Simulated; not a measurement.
# Re2Ti2Si2, HSE06: a self-consistent calculation at fixed positions

Program: an electronic-structure code (development build), plane waves with its own PAW datasets. The cell is a known structure type with other elements put in, at an estimated volume. It was generated, and needn't be a real material.

## Input

Lengths are in Å, energies in eV and positions fractional. Keys for the starting density, mixing and convergence are left out.

```yaml
crystal:
  lattice:
    - [3.085828, 0.0, 0.0]
    - [0.0, 3.085828, 0.0]
    - [0.0, 0.0, 7.780747]
  atoms:
    - { symbol: Re, position: [0.75, 0.75, 0.73063], spin: 2.0 }
    - { symbol: Re, position: [0.25, 0.25, 0.26937], spin: 2.0 }
    - { symbol: Ti, position: [0.25, 0.25, 0.9146], spin: 1.0 }
    - { symbol: Ti, position: [0.75, 0.75, 0.0854], spin: 1.0 }
    - { symbol: Si, position: [0.75, 0.75, 0.4152] }
    - { symbol: Si, position: [0.25, 0.25, 0.5848] }
kpoints:
  mp_grid: { grid: [4, 4, 1], shift: [0, 0, 0] }
magnetization:
  spin_polarized: true
scf:
  occupations: { method: cold, width: 0.1351 }
hamiltonian:
  pseudopotentials: { kind: paw }
  xc: hse06
basis:
  ecutwfc: 420
```

## Result

The hybrid ran on the mesh above. Its free energy and density were then corrected to a 6×6×3 mesh, by adding the change that a PBE run showed between the two meshes.

- Free energy: -28010.6362 eV per cell, -4668.4394 eV per atom (its zero depends on the PAW datasets)
- Valence electrons: 62
- k-points at the start of the run: 6
- Spin: collinear
- Total spin moment of the cell: about -0.1 μB

Electrons near each atom are the smooth valence density's integral over a sphere (radii in Å: Re 1.40, Ti 1.40, Si 1.40). The spheres may overlap, only waves up to 11 Å⁻¹ are summed, and the values aren't ionic charges. The spin moments are the program's own, from other spheres that don't overlap.

| Atom | Electrons | Spin moment, μB |
|---|---|---|
| Re 1 | 14.32 | -0.01 |
| Re 2 | 14.32 | -0.01 |
| Ti 3 | 11.70 | -0.03 |
| Ti 4 | 11.70 | -0.03 |
| Si 5 | 4.42 | 0.00 |
| Si 6 | 4.42 | 0.00 |

Long-wave Fourier components of the smooth valence density, as its integral over the cell times exp(-iG·r), in electrons:

| h k l | d, Å | Re | Im |
|---|---|---|---|
| 0 0 1 | 7.781 | 9.93 | 0.00 |
| 0 0 2 | 3.890 | -9.93 | 0.00 |
| 0 1 1 | 2.869 | -7.50 | 0.00 |
| 0 1 -1 | 2.869 | 7.50 | 0.00 |
| 1 0 1 | 2.869 | -7.50 | 0.00 |
| 1 0 -1 | 2.869 | 7.50 | 0.00 |
| 0 0 3 | 2.594 | 4.43 | 0.00 |
| 0 1 2 | 2.418 | 12.7 | 0.00 |
| 0 1 -2 | 2.418 | -12.7 | 0.00 |
| 1 0 2 | 2.418 | 12.7 | 0.00 |
| 1 0 -2 | 2.418 | -12.7 | 0.00 |
| 1 1 0 | 2.182 | -21.7 | 0.00 |
| 1 -1 0 | 2.182 | 21.7 | 0.00 |
| 1 1 1 | 2.101 | -7.23 | 0.00 |

This state isn't known to be the ground state.
